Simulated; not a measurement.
# Rh3In3Gd3, PBE: a self-consistent calculation at fixed positions

Program: an electronic-structure code (development build), plane waves with its own PAW datasets. The cell is a known structure type with other elements put in, then strained and with its atoms displaced. It was generated, and needn't be a real material.

## Input

Lengths are in Å, energies in eV and positions fractional. Keys for the starting density, mixing and convergence are left out.

```yaml
crystal:
  lattice:
    - [3.689127, 6.546601, 0.053735]
    - [-3.672809, 6.53718, -0.073129]
    - [0.065618, -0.005791, 3.884581]
  atoms:
    - { symbol: Rh, position: [0.009745, 0.992675, 0.473901] }
    - { symbol: In, position: [0.253467, 0.754934, 0.015079] }
    - { symbol: In, position: [0.764024, 0.005904, 0.003644] }
    - { symbol: In, position: [0.996688, 0.24114, 0.024268] }
    - { symbol: Gd, position: [0.582644, 0.431383, 0.512534] }
    - { symbol: Gd, position: [0.423424, 0.992177, 0.521315] }
    - { symbol: Gd, position: [0.003614, 0.613992, 0.488655] }
    - { symbol: Rh, position: [0.344236, 0.322663, 0.012015] }
    - { symbol: Rh, position: [0.651949, 0.675648, 0.984369] }
kpoints:
  mp_grid: { grid: [3, 3, 5], shift: [0.5, 0.0, 0.0] }
magnetization:
  spin_polarized: false
scf:
  occupations: { method: fermi_dirac }
  lower_state_search: "off"
hamiltonian:
  pseudopotentials: { kind: paw }
  xc: pbe
basis:
  ecutwfc: 420
```

## Result

- Free energy: -63983.2554 eV per cell, -7109.2506 eV per atom (its zero depends on the PAW datasets)
- Energy extrapolated to zero smearing: -63982.0147 eV per cell
- Valence electrons: 144
- k-points at the start of the run: 23
- Spin: not polarised

Electrons near each atom are the smooth valence density's integral over a sphere (radii in Å: Rh 1.40, In 1.40, Gd 1.40). The spheres may overlap, only waves up to 11 Å⁻¹ are summed, and the values aren't ionic charges.

| Atom | Electrons |
|---|---|
| Rh 1 | 16.58 |
| In 2 | 11.79 |
| In 3 | 11.71 |
| In 4 | 11.65 |
| Gd 5 | 15.94 |
| Gd 6 | 15.95 |
| Gd 7 | 15.91 |
| Rh 8 | 16.23 |
| Rh 9 | 16.32 |

Long-wave Fourier components of the smooth valence density, as its integral over the cell times exp(-iG·r), in electrons:

| h k l | d, Å | Re | Im |
|---|---|---|---|
| 1 1 0 | 6.542 | 4.64 | 0.11 |
| 1 0 0 | 6.421 | -1.88 | -0.80 |
| 0 1 0 | 6.407 | 3.55 | 4.73 |
| 0 0 1 | 3.883 | 2.40 | -2.51 |
| 2 1 0 | 3.756 | 16.4 | 10.0 |
| 1 2 0 | 3.748 | 10.4 | -5.69 |
| 1 -1 0 | 3.679 | 15.5 | -6.49 |
| 0 1 -1 | 3.368 | -3.99 | -3.13 |
| 1 0 1 | 3.365 | -9.70 | -5.81 |
| 1 1 -1 | 3.344 | -8.18 | 1.42 |
| 1 1 1 | 3.335 | -4.05 | -4.09 |
| 1 0 -1 | 3.282 | -5.37 | 6.80 |
| 0 1 1 | 3.276 | -6.64 | -5.09 |
| 2 2 0 | 3.271 | 9.08 | -4.22 |

This state isn't known to be the ground state.
